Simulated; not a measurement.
# Ca4Cu2O6, PBE: a self-consistent calculation at fixed positions

Program: an electronic-structure code (development build), plane waves with its own PAW datasets. The cell is strained, with displaced atoms. It was generated, and needn't be a real material.

## Input

Lengths are in Å, energies in eV and positions fractional. Keys for the starting density, mixing and convergence are left out.

```yaml
crystal:
  lattice:
    - [0.011586, -0.00873, 6.430126]
    - [-0.010752, -3.73862, 0.005062]
    - [6.060717, 1.888904, -1.599185]
  atoms:
    - { symbol: Ca, position: [0.304648, 0.112527, 0.311463] }
    - { symbol: Ca, position: [0.813041, 0.155625, 0.299909] }
    - { symbol: Ca, position: [0.179634, 0.833415, 0.703659] }
    - { symbol: Ca, position: [0.684491, 0.864747, 0.693954] }
    - { symbol: Cu, position: [0.001446, 0.498951, 0.991058] }
    - { symbol: Cu, position: [0.478199, 0.50996, 0.990694] }
    - { symbol: O, position: [0.431098, 0.333074, 0.683988] }
    - { symbol: O, position: [0.905046, 0.35089, 0.683593] }
    - { symbol: O, position: [0.087154, 0.629099, 0.303677] }
    - { symbol: O, position: [0.562863, 0.659632, 0.324486] }
    - { symbol: O, position: [0.005045, 0.994664, 0.998406] }
    - { symbol: O, position: [0.503061, 0.034966, 0.9806] }
kpoints:
  mp_grid: { grid: [3, 5, 3], shift: [0.0, 0.5, 0.5] }
magnetization:
  spin_polarized: false
scf:
  occupations: { method: fermi_dirac }
  lower_state_search: "off"
hamiltonian:
  pseudopotentials: { kind: paw }
  xc: pbe
basis:
  ecutwfc: 420
```

## Result

- Free energy: -23932.5647 eV per cell, -1994.3804 eV per atom (its zero depends on the PAW datasets)
- Energy extrapolated to zero smearing: -23932.5235 eV per cell
- Valence electrons: 114
- k-points at the start of the run: 23
- Spin: not polarised

Electrons near each atom are the smooth valence density's integral over a sphere (radii in Å: Ca 1.40, Cu 1.40, O 0.95). The spheres may overlap, only waves up to 11 Å⁻¹ are summed, and the values aren't ionic charges.

| Atom | Electrons |
|---|---|
| Ca 1 | 8.73 |
| Ca 2 | 8.61 |
| Ca 3 | 8.65 |
| Ca 4 | 8.77 |
| Cu 5 | 19.68 |
| Cu 6 | 19.56 |
| O 7 | 5.69 |
| O 8 | 5.71 |
| O 9 | 5.69 |
| O 10 | 5.66 |
| O 11 | 5.74 |
| O 12 | 5.75 |

Long-wave Fourier components of the smooth valence density, as its integral over the cell times exp(-iG·r), in electrons:

| h k l | d, Å | Re | Im |
|---|---|---|---|
| 1 0 0 | 6.221 | -0.11 | -2.66 |
| 0 0 1 | 6.058 | 26.3 | 2.88 |
| 1 0 -1 | 5.022 | 2.69 | -1.67 |
| 1 0 1 | 3.877 | -0.06 | -3.65 |
| 0 1 -1 | 3.578 | -17.9 | 1.53 |
| 0 1 0 | 3.567 | -16.6 | 0.36 |
| 1 1 -1 | 3.209 | 3.30 | 3.59 |
| 1 -1 0 | 3.197 | -3.50 | 2.20 |
| 2 0 0 | 3.110 | 31.8 | 2.71 |
| 2 0 -1 | 3.105 | 37.7 | 0.55 |
| 1 0 -2 | 3.043 | -2.77 | -0.21 |
| 0 0 2 | 3.029 | 7.44 | 4.80 |
| 1 -1 1 | 3.005 | 1.50 | 1.76 |
| 1 1 0 | 3.001 | 1.01 | 1.70 |

This state isn't known to be the ground state.
